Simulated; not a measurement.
# S8Ti4Se, PBE: a self-consistent calculation at fixed positions

Program: an electronic-structure code (development build), plane waves with its own PAW datasets. The cell is a crystal's, with a point defect. It was generated, and needn't be a real material.

## Input

Lengths are in Å, energies in eV and positions fractional. Keys for the starting density, mixing and convergence are left out.

```yaml
crystal:
  lattice:
    - [3.480189, 0.085784, -5.899539]
    - [-3.364528, 6.102993, -0.019724]
    - [3.417302, 0.011462, 5.861862]
  atoms:
    - { symbol: S, position: [0.032383, 0.329278, 0.294546] }
    - { symbol: S, position: [0.044436, 0.835379, 0.300098] }
    - { symbol: S, position: [0.544411, 0.339908, 0.791912] }
    - { symbol: S, position: [0.551518, 0.833184, 0.796408] }
    - { symbol: S, position: [0.458571, 0.16199, 0.204295] }
    - { symbol: S, position: [0.454238, 0.662027, 0.206704] }
    - { symbol: S, position: [0.948995, 0.161756, 0.700733] }
    - { symbol: S, position: [0.956876, 0.66552, 0.710418] }
    - { symbol: Ti, position: [0.990223, 0.994049, 0.987837] }
    - { symbol: Ti, position: [0.989736, 0.499752, 0.993997] }
    - { symbol: Ti, position: [0.510281, 0.001486, 0.502844] }
    - { symbol: Ti, position: [0.507943, 0.498526, 0.505993] }
    - { symbol: Se, position: [0.292308, 0.005912, 0.788284] }
kpoints:
  mp_grid: { grid: [4, 3, 4], shift: [0.5, 0.0, 0.0] }
magnetization:
  spin_polarized: false
scf:
  occupations: { method: fermi_dirac }
  lower_state_search: "off"
hamiltonian:
  pseudopotentials: { kind: paw }
  xc: pbe
basis:
  ecutwfc: 420
```

## Result

- Free energy: -22696.6712 eV per cell, -1745.8978 eV per atom (its zero depends on the PAW datasets)
- Energy extrapolated to zero smearing: -22696.5508 eV per cell
- Valence electrons: 112
- k-points at the start of the run: 24
- Spin: not polarised

Electrons near each atom are the smooth valence density's integral over a sphere (radii in Å: S 1.32, Ti 1.40, Se 1.40). The spheres may overlap, only waves up to 11 Å⁻¹ are summed, and the values aren't ionic charges.

| Atom | Electrons |
|---|---|
| S 1 | 5.24 |
| S 2 | 5.32 |
| S 3 | 5.40 |
| S 4 | 5.45 |
| S 5 | 5.44 |
| S 6 | 5.29 |
| S 7 | 5.38 |
| S 8 | 5.40 |
| Ti 9 | 10.95 |
| Ti 10 | 10.88 |
| Ti 11 | 10.96 |
| Ti 12 | 10.91 |
| Se 13 | 15.05 |

Long-wave Fourier components of the smooth valence density, as its integral over the cell times exp(-iG·r), in electrons:

| h k l | d, Å | Re | Im |
|---|---|---|---|
| 0 1 0 | 6.149 | 14.2 | -0.26 |
| 1 0 -1 | 5.880 | 26.5 | -0.13 |
| 1 0 0 | 5.440 | -3.45 | -10.2 |
| 0 0 1 | 5.372 | 3.04 | 15.0 |
| 1 -1 0 | 5.312 | -3.08 | -13.5 |
| 0 1 -1 | 5.299 | 2.75 | -12.7 |
| 1 1 -1 | 4.276 | -12.6 | 0.56 |
| 1 -1 -1 | 4.224 | -12.8 | -1.47 |
| 1 -1 1 | 3.448 | 10.5 | -4.71 |
| 1 1 0 | 3.429 | -2.94 | -10.6 |
| 0 1 1 | 3.399 | 2.79 | 11.6 |
| 0 2 -1 | 3.343 | 2.26 | -12.2 |
| 1 -2 0 | 3.334 | -2.37 | -10.1 |
| 2 0 -1 | 3.319 | 2.71 | 13.6 |

This state isn't known to be the ground state.
